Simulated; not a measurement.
# NAl, revPBE0: a self-consistent calculation at fixed positions

Program: an electronic-structure code (development build), plane waves with its own PAW datasets. The system is an isolated atom, molecule or cluster in a periodic box.

## Input

Lengths are in Å, energies in eV and positions fractional. Keys for the starting density, mixing and convergence are left out.

```yaml
crystal:
  lattice:
    - [10.511151, 0.0, 0.0]
    - [0.0, 10.511151, 0.0]
    - [0.0, 0.0, 10.511151]
  atoms:
    - { symbol: "N", position: [0.5, 0.5, 0.409089561], spin: 2.0 }
    - { symbol: Al, position: [0.5, 0.5, 0.590910439] }
kpoints:
  mp_grid: { grid: [1, 1, 1], shift: [0, 0, 0] }
magnetization:
  spin_polarized: true
scf:
  occupations: { method: fermi_dirac }
hamiltonian:
  pseudopotentials: { kind: paw }
  xc: revpbe0
basis:
  ecutwfc: 420
```

## Result

- Free energy: -918.9955 eV per cell, -459.4978 eV per atom (its zero depends on the PAW datasets)
- Energy extrapolated to zero smearing: -918.9955 eV per cell
- Valence electrons: 8
- k-points at the start of the run: 1
- Spin: collinear
- Total spin moment of the cell: about 2.0 μB

Electrons near each atom are the smooth valence density's integral over a sphere (radii in Å: N 1.02, Al 1.40). The spheres may overlap, only waves up to 11 Å⁻¹ are summed, and the values aren't ionic charges. The spin moments are the program's own, from other spheres that don't overlap.

| Atom | Electrons | Spin moment, μB |
|---|---|---|
| N 1 | 4.39 | 1.25 |
| Al 2 | 1.97 | 0.01 |

Long-wave Fourier components of the smooth valence density, as its integral over the cell times exp(-iG·r), in electrons:

| h k l | d, Å | Re | Im |
|---|---|---|---|
| 0 0 1 | 10.511 | -6.05 | -1.37 |
| 0 1 0 | 10.511 | -7.47 | 0.00 |
| 1 0 0 | 10.511 | -7.47 | 0.00 |
| 0 1 1 | 7.433 | 5.68 | 1.44 |
| 0 1 -1 | 7.433 | 5.68 | -1.44 |
| 1 0 1 | 7.433 | 5.68 | 1.44 |
| 1 0 -1 | 7.433 | 5.68 | -1.44 |
| 1 1 0 | 7.433 | 7.00 | 0.00 |
| 1 -1 0 | 7.433 | 7.00 | 0.00 |
| 1 1 1 | 6.069 | -5.35 | -1.49 |
| 1 1 -1 | 6.069 | -5.35 | 1.49 |
| 1 -1 1 | 6.069 | -5.35 | -1.49 |
| 1 -1 -1 | 6.069 | -5.35 | 1.49 |
| 0 0 2 | 5.256 | 2.10 | 2.66 |

This state isn't known to be the ground state.
